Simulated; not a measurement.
# Ni2In4Yb2, PBE +U: a self-consistent calculation at fixed positions

Program: an electronic-structure code (development build), plane waves with its own PAW datasets. The cell is a known structure type with other elements put in, at an estimated volume. It was generated, and needn't be a real material.

## Input

Lengths are in Å, energies in eV and positions fractional. Keys for the starting density, mixing and convergence are left out.

```yaml
crystal:
  lattice:
    - [4.46863978, 0.0, 0.0]
    - [2.23431989, -5.27532732, 0.0]
    - [0.0, 0.0, -7.40231737]
  atoms:
    - { symbol: Ni, position: [0.78901, 0.42198, 0.75] }
    - { symbol: Ni, position: [0.21099, 0.57802, 0.25] }
    - { symbol: In, position: [0.36479, 0.27042, 0.94911] }
    - { symbol: In, position: [0.63521, 0.72958, 0.44911] }
    - { symbol: In, position: [0.63521, 0.72958, 0.05089] }
    - { symbol: In, position: [0.36479, 0.27042, 0.55089] }
    - { symbol: Yb, position: [0.07562, 0.84876, 0.75] }
    - { symbol: Yb, position: [0.92438, 0.15124, 0.25] }
kpoints:
  mp_grid: { grid: [5, 4, 3], shift: [0.0, 0.5, 0.5] }
magnetization:
  spin_polarized: true
scf:
  occupations: { method: fermi_dirac }
hamiltonian:
  pseudopotentials: { kind: paw }
  xc: pbe
  hubbard:
    projectors: all-electron-ortho-atomic
    sites:
      - { species: Ni, l: d, u_eff: 4.9 }
      - { species: Yb, l: f, u_eff: 7.19 }
basis:
  ecutwfc: 420
```

## Result

- Free energy: -61658.4594 eV per cell, -7707.3074 eV per atom (its zero depends on the PAW datasets)
- Energy extrapolated to zero smearing: -61658.3870 eV per cell
- Valence electrons: 136
- k-points at the start of the run: 20
- Spin: collinear, with every site's spin moment under 0.01 μB

Electrons near each atom are the smooth valence density's integral over a sphere (radii in Å: Ni 1.38, In 1.40, Yb 1.40). The spheres may overlap, only waves up to 11 Å⁻¹ are summed, and the values aren't ionic charges.

| Atom | Electrons |
|---|---|
| Ni 1 | 17.57 |
| Ni 2 | 17.57 |
| In 3 | 11.52 |
| In 4 | 11.52 |
| In 5 | 11.52 |
| In 6 | 11.52 |
| Yb 7 | 22.11 |
| Yb 8 | 22.11 |

Long-wave Fourier components of the smooth valence density, as its integral over the cell times exp(-iG·r), in electrons:

| h k l | d, Å | Re | Im |
|---|---|---|---|
| 0 1 0 | 5.275 | -10.3 | 0.00 |
| 0 1 1 | 4.296 | -4.88 | 0.00 |
| 0 1 -1 | 4.296 | 4.88 | 0.00 |
| 1 0 0 | 4.115 | 16.6 | 0.00 |
| 1 1 0 | 4.115 | 16.6 | 0.00 |
| 0 0 2 | 3.701 | -38.3 | 0.00 |
| 1 0 1 | 3.596 | -3.97 | 0.00 |
| 1 0 -1 | 3.596 | 3.97 | 0.00 |
| 1 1 1 | 3.596 | 3.97 | 0.00 |
| 1 1 -1 | 3.596 | -3.97 | 0.00 |
| 0 1 2 | 3.030 | 1.89 | 0.00 |
| 0 1 -2 | 3.030 | 1.89 | 0.00 |
| 1 2 0 | 2.764 | 10.1 | 0.00 |
| 1 -1 0 | 2.764 | 10.1 | 0.00 |

This state isn't known to be the ground state.
